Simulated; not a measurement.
# CsHgBr3, B3LYP: a self-consistent calculation at fixed positions

Program: an electronic-structure code (development build), plane waves with its own PAW datasets. The cell is strained, with displaced atoms. It was generated, and needn't be a real material.

## Input

Lengths are in Å, energies in eV and positions fractional. Keys for the starting density, mixing and convergence are left out.

```yaml
crystal:
  lattice:
    - [5.721097, -0.00689, 0.048126]
    - [-0.00689, 5.704691, -0.074714]
    - [0.048126, -0.074714, 5.816161]
  atoms:
    - { symbol: Cs, position: [0.988634, 0.999025, 0.010973] }
    - { symbol: Hg, position: [0.499502, 0.492723, 0.502932] }
    - { symbol: Br, position: [0.017032, 0.502375, 0.499309] }
    - { symbol: Br, position: [0.505837, 0.991374, 0.508275] }
    - { symbol: Br, position: [0.499364, 0.495223, 0.004807] }
kpoints:
  mp_grid: { grid: [2, 2, 2], shift: [0, 0, 0] }
magnetization:
  spin_polarized: false
scf:
  occupations: { method: fermi_dirac }
hamiltonian:
  pseudopotentials: { kind: paw }
  xc: b3lyp
basis:
  ecutwfc: 420
```

## Result

The hybrid ran on the mesh above. Its free energy and density were then corrected to a 3×3×3 mesh, by adding the change that a BLYP run showed between the two meshes.

- Free energy: -27902.3411 eV per cell, -5580.4682 eV per atom (its zero depends on the PAW datasets)
- Valence electrons: 50
- k-points at the start of the run: 8
- Spin: not polarised

Electrons near each atom are the smooth valence density's integral over a sphere (radii in Å: Cs 1.40, Hg 1.40, Br 1.40). The spheres may overlap, only waves up to 11 Å⁻¹ are summed, and the values aren't ionic charges.

| Atom | Electrons |
|---|---|
| Cs 1 | 6.66 |
| Hg 2 | 18.36 |
| Br 3 | 6.03 |
| Br 4 | 6.03 |
| Br 5 | 6.05 |

Long-wave Fourier components of the smooth valence density, as its integral over the cell times exp(-iG·r), in electrons:

| h k l | d, Å | Re | Im |
|---|---|---|---|
| 0 0 1 | 5.814 | -16.4 | -0.03 |
| 1 0 0 | 5.721 | -16.5 | -0.02 |
| 0 1 0 | 5.703 | -16.4 | -0.53 |
| 0 1 -1 | 4.125 | 15.5 | 0.51 |
| 1 0 1 | 4.112 | 15.5 | -0.03 |
| 1 0 -1 | 4.044 | 15.3 | 1.39 |
| 1 -1 0 | 4.043 | 15.4 | 0.35 |
| 1 1 0 | 4.035 | 15.4 | 1.71 |
| 0 1 1 | 4.020 | 15.3 | 0.06 |
| 1 -1 1 | 3.367 | 0.53 | -0.19 |
| 1 1 -1 | 3.325 | 0.34 | -0.36 |
| 1 1 1 | 3.304 | 0.29 | -0.88 |
| 1 -1 -1 | 3.273 | 0.14 | 0.35 |
| 0 0 2 | 2.907 | 22.9 | -1.25 |

This state isn't known to be the ground state.
